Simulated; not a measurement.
# Li2Ca2Yb2, PBE +U: a self-consistent calculation at fixed positions

Program: an electronic-structure code (development build), plane waves with its own PAW datasets. The cell is a known structure type with other elements put in, at an estimated volume. It was generated, and needn't be a real material.

## Input

Lengths are in Å, energies in eV and positions fractional. Keys for the starting density, mixing and convergence are left out.

```yaml
crystal:
  lattice:
    - [5.31337313, 5.31337313, 0.0]
    - [-5.31337313, 5.31337313, 0.0]
    - [2.65668656, 2.65668656, -5.59267733]
  atoms:
    - { symbol: Li, position: [0.0, 0.0, 0.0], spin: 0.0 }
    - { symbol: Li, position: [0.5, 0.5, 0.0], spin: 0.0 }
    - { symbol: Ca, position: [0.0, 0.25, 0.5], spin: 0.0 }
    - { symbol: Ca, position: [0.5, 0.75, 0.5], spin: 0.0 }
    - { symbol: Yb, position: [0.0, 0.5, 0.0], spin: 1.0 }
    - { symbol: Yb, position: [0.5, 0.0, 0.0], spin: 1.0 }
kpoints:
  mp_grid: { grid: [3, 3, 3], shift: [0.0, 0.5, 0.0] }
magnetization:
  spin_polarized: true
scf:
  occupations: { method: fermi_dirac, width: 0.0275 }
hamiltonian:
  pseudopotentials: { kind: paw }
  xc: pbe
  hubbard:
    projectors: all-electron-ortho-atomic
    sites: [{ species: Yb, l: f, u: 5.38, j: 0.45 }]
basis:
  ecutwfc: 420
```

## Result

- Free energy: -31629.9021 eV per cell, -5271.6504 eV per atom (its zero depends on the PAW datasets)
- Energy extrapolated to zero smearing: -31629.8938 eV per cell
- Valence electrons: 74
- k-points at the start of the run: 8
- Spin: collinear, with every site's spin moment under 0.01 μB

Electrons near each atom are the smooth valence density's integral over a sphere (radii in Å: Li 1.40, Ca 1.40, Yb 1.40). The spheres may overlap, only waves up to 11 Å⁻¹ are summed, and the values aren't ionic charges.

| Atom | Electrons |
|---|---|
| Li 1 | 2.35 |
| Li 2 | 2.35 |
| Ca 3 | 8.26 |
| Ca 4 | 8.26 |
| Yb 5 | 21.97 |
| Yb 6 | 21.97 |

Long-wave Fourier components of the smooth valence density, as its integral over the cell times exp(-iG·r), in electrons:

| h k l | d, Å | Re | Im |
|---|---|---|---|
| 0 0 1 | 5.593 | 30.9 | 0.00 |
| 1 1 1 | 4.799 | -35.6 | 14.8 |
| 1 1 0 | 4.799 | -35.6 | -14.8 |
| 1 -1 0 | 4.799 | -35.6 | 14.8 |
| 1 -1 1 | 4.799 | -35.6 | -14.8 |
| 0 2 0 | 3.757 | 27.7 | 0.00 |
| 2 0 1 | 3.757 | 27.7 | 0.00 |
| 0 2 1 | 3.119 | 48.7 | 0.00 |
| 0 2 -1 | 3.119 | 48.7 | 0.00 |
| 2 0 0 | 3.119 | 48.7 | 0.00 |
| 2 0 2 | 3.119 | 48.7 | 0.00 |
| 1 1 2 | 3.052 | -29.8 | -11.0 |
| 1 1 -1 | 3.052 | -29.8 | 11.0 |
| 1 -1 2 | 3.052 | -29.8 | 11.0 |

This state isn't known to be the ground state.
